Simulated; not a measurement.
# P2Cu2Si2, a composed functional: a self-consistent calculation at fixed positions

Program: an electronic-structure code (development build), plane waves with its own PAW datasets. The cell is a known structure type with other elements put in, then strained and with its atoms displaced. It was generated, and needn't be a real material.

## Input

Lengths are in Å, energies in eV and positions fractional. Keys for the starting density, mixing and convergence are left out.

```yaml
crystal:
  lattice:
    - [1.921172, 3.499931, 0.040962]
    - [-1.977806, 3.532629, 0.023159]
    - [0.03082, 0.064091, 6.725482]
  atoms:
    - { symbol: P, position: [0.004456, 0.013729, 0.989278] }
    - { symbol: P, position: [0.000194, 0.007625, 0.501075] }
    - { symbol: Cu, position: [0.314068, 0.331413, 0.250869] }
    - { symbol: Cu, position: [0.642127, 0.660482, 0.755066] }
    - { symbol: Si, position: [0.336712, 0.321304, 0.757115] }
    - { symbol: Si, position: [0.657442, 0.665359, 0.253997] }
kpoints:
  mp_grid: { grid: [5, 5, 3], shift: [0.0, 0.0, 0.0] }
magnetization:
  spin_polarized: false
scf:
  occupations: { method: fermi_dirac }
  lower_state_search: "off"
hamiltonian:
  pseudopotentials: { kind: paw }
  xc: { exchange: { slater: 0.11, pbe: 0.89 }, correlation: lyp }
basis:
  ecutwfc: 420
```

## Result

- Free energy: -15992.4422 eV per cell, -2665.4070 eV per atom (its zero depends on the PAW datasets)
- Energy extrapolated to zero smearing: -15992.3985 eV per cell
- Valence electrons: 56
- k-points at the start of the run: 38
- Spin: not polarised

Electrons near each atom are the smooth valence density's integral over a sphere (radii in Å: P 1.39, Cu 1.40, Si 1.40). The spheres may overlap, only waves up to 11 Å⁻¹ are summed, and the values aren't ionic charges.

| Atom | Electrons |
|---|---|
| P 1 | 4.27 |
| P 2 | 4.21 |
| Cu 3 | 18.78 |
| Cu 4 | 18.82 |
| Si 5 | 3.36 |
| Si 6 | 3.34 |

Long-wave Fourier components of the smooth valence density, as its integral over the cell times exp(-iG·r), in electrons:

| h k l | d, Å | Re | Im |
|---|---|---|---|
| 0 0 1 | 6.724 | 0.52 | 0.28 |
| 1 1 0 | 3.515 | -11.4 | -2.86 |
| 0 1 0 | 3.434 | -12.6 | -0.76 |
| 1 0 0 | 3.386 | -12.7 | -2.26 |
| 0 0 2 | 3.362 | -29.0 | 1.60 |
| 1 1 1 | 3.140 | 23.6 | 3.70 |
| 1 1 -1 | 3.092 | -23.8 | -4.81 |
| 0 1 1 | 3.059 | -23.5 | -0.09 |
| 0 1 -1 | 3.057 | 23.0 | 0.74 |
| 1 0 1 | 3.045 | -23.3 | -2.97 |
| 1 0 -1 | 3.003 | 22.7 | 3.60 |
| 1 1 2 | 2.453 | 15.4 | 1.59 |
| 1 1 -2 | 2.407 | 13.7 | 2.13 |
| 1 0 2 | 2.406 | 15.0 | 1.33 |

This state isn't known to be the ground state.
